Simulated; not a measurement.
# GdCu, r2SCAN: a self-consistent calculation at fixed positions

Program: an electronic-structure code (development build), plane waves with its own PAW datasets. The cell is strained, with displaced atoms. It was generated, and needn't be a real material.

## Input

Lengths are in Å, energies in eV and positions fractional. Keys for the starting density, mixing and convergence are left out.

```yaml
crystal:
  lattice:
    - [3.474954, 0.068553, 0.041307]
    - [0.068553, 3.451959, -0.096354]
    - [0.041307, -0.096354, 3.46678]
  atoms:
    - { symbol: Gd, position: [0.493206, 0.475695, 0.486113] }
    - { symbol: Cu, position: [0.064111, 0.009036, 0.948225] }
kpoints:
  mp_grid: { grid: [5, 5, 5], shift: [0.5, 0.0, 0.0] }
magnetization:
  spin_polarized: false
scf:
  occupations: { method: fermi_dirac, width: 0.0292 }
  lower_state_search: standard
hamiltonian:
  pseudopotentials: { kind: paw }
  xc: r2scan
basis:
  ecutwfc: 500
```

## Result

- Free energy: -15969.5998 eV per cell, -7984.7999 eV per atom (its zero depends on the PAW datasets)
- Energy extrapolated to zero smearing: -15969.5966 eV per cell
- Valence electrons: 37
- k-points at the start of the run: 63
- Spin: not polarised

Electrons near each atom are the smooth valence density's integral over a sphere (radii in Å: Gd 1.40, Cu 1.40). The spheres may overlap, only waves up to 11 Å⁻¹ are summed, and the values aren't ionic charges.

| Atom | Electrons |
|---|---|
| Gd 1 | 15.93 |
| Cu 2 | 18.52 |

Long-wave Fourier components of the smooth valence density, as its integral over the cell times exp(-iG·r), in electrons:

| h k l | d, Å | Re | Im |
|---|---|---|---|
| 1 0 0 | 3.472 | 2.52 | -6.62 |
| 0 0 1 | 3.462 | 2.98 | 3.95 |
| 0 1 0 | 3.446 | 3.87 | -2.67 |
| 0 1 -1 | 2.514 | 21.2 | -4.37 |
| 1 1 0 | 2.497 | 20.5 | -4.17 |
| 1 0 1 | 2.483 | 21.9 | 0.11 |
| 1 0 -1 | 2.421 | 18.2 | -9.04 |
| 1 -1 0 | 2.398 | 20.5 | -5.32 |
| 0 1 1 | 2.376 | 20.5 | 5.40 |
| 1 1 -1 | 2.047 | 1.19 | -8.90 |
| 1 -1 1 | 2.026 | 4.59 | -0.09 |
| 1 1 1 | 2.004 | 4.74 | -3.40 |
| 1 -1 -1 | 1.921 | 2.38 | -5.57 |
| 2 0 0 | 1.736 | 12.1 | -6.84 |

This state isn't known to be the ground state.
